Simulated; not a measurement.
# F6CrRb2K, PBEsol +U: a self-consistent calculation at fixed positions

Program: an electronic-structure code (development build), plane waves with its own PAW datasets. The cell is a known structure type with other elements put in, at an estimated volume. It was generated, and needn't be a real material.

## Input

Lengths are in Å, energies in eV and positions fractional. Keys for the starting density, mixing and convergence are left out.

```yaml
crystal:
  lattice:
    - [0.0, 4.479713, 4.479713]
    - [4.479713, 0.0, 4.479713]
    - [4.479713, 4.479713, 0.0]
  atoms:
    - { symbol: F, position: [0.7807, 0.2193, 0.2193], spin: 0.0 }
    - { symbol: F, position: [0.2193, 0.7807, 0.2193], spin: 0.0 }
    - { symbol: F, position: [0.2193, 0.7807, 0.7807], spin: 0.0 }
    - { symbol: F, position: [0.7807, 0.2193, 0.7807], spin: 0.0 }
    - { symbol: F, position: [0.2193, 0.2193, 0.7807], spin: 0.0 }
    - { symbol: F, position: [0.7807, 0.7807, 0.2193], spin: 0.0 }
    - { symbol: Cr, position: [0.0, 0.0, 0.0], spin: 3.0 }
    - { symbol: Rb, position: [0.25, 0.25, 0.25], spin: 0.0 }
    - { symbol: Rb, position: [0.75, 0.75, 0.75], spin: 0.0 }
    - { symbol: K, position: [0.5, 0.5, 0.5], spin: 0.0 }
kpoints:
  mp_grid: { grid: [4, 4, 4], shift: [0.0, 0.0, 0.0] }
magnetization:
  spin_polarized: true
scf:
  occupations: { method: fermi_dirac, width: 0.0438 }
hamiltonian:
  pseudopotentials: { kind: paw }
  xc: pbesol
  hubbard:
    projectors: atomic
    sites: [{ species: Cr, l: d, u_eff: 6.75 }]
    double_counting: amf
basis:
  ecutwfc: 420
```

## Result

- Free energy: -16115.4207 eV per cell, -1611.5421 eV per atom (its zero depends on the PAW datasets)
- Energy extrapolated to zero smearing: -16115.4207 eV per cell
- Valence electrons: 83
- k-points at the start of the run: 36 (the crystal's symmetry wasn't imposed)
- Spin: collinear
- Total spin moment of the cell: about 1.0 μB

Electrons near each atom are the smooth valence density's integral over a sphere (radii in Å: F 0.96, Cr 1.40, Rb 1.40, K 1.40). The spheres may overlap, only waves up to 11 Å⁻¹ are summed, and the values aren't ionic charges. The spin moments are the program's own, from other spheres that don't overlap.

| Atom | Electrons | Spin moment, μB |
|---|---|---|
| F 1 | 6.69 | 0.03 |
| F 2 | 6.70 | 0.01 |
| F 3 | 6.69 | 0.03 |
| F 4 | 6.70 | 0.01 |
| F 5 | 6.70 | 0.01 |
| F 6 | 6.70 | 0.01 |
| Cr 7 | 13.82 | 0.72 |
| Rb 8 | 7.43 | 0.00 |
| Rb 9 | 7.43 | 0.00 |
| K 10 | 7.93 | 0.00 |

Eigenvalues of the Hubbard occupation matrices (spin up; spin down):

- Cr 7 3d: 0.12 0.34 0.35 0.99 0.99; 0.15 0.15 0.39 0.40 0.99

Long-wave Fourier components of the smooth valence density, as its integral over the cell times exp(-iG·r), in electrons:

| h k l | d, Å | Re | Im |
|---|---|---|---|
| 0 1 0 | 5.173 | 12.1 | 0.00 |
| 1 0 0 | 5.173 | 12.1 | 0.00 |
| 1 1 1 | 5.173 | 12.1 | 0.00 |
| 0 0 1 | 5.173 | 12.1 | 0.00 |
| 0 1 1 | 4.480 | 19.4 | 0.00 |
| 1 0 1 | 4.480 | 19.4 | 0.00 |
| 1 1 0 | 4.480 | 19.4 | 0.00 |
| 1 -1 0 | 3.168 | 14.0 | 0.00 |
| 0 1 -1 | 3.168 | 14.0 | 0.00 |
| 1 0 -1 | 3.168 | 14.0 | 0.00 |
| 1 2 1 | 3.168 | 14.0 | 0.00 |
| 2 1 1 | 3.168 | 14.0 | 0.00 |
| 1 1 2 | 3.168 | 14.0 | 0.00 |
| 0 2 1 | 2.701 | 2.26 | 0.00 |

This state isn't known to be the ground state.
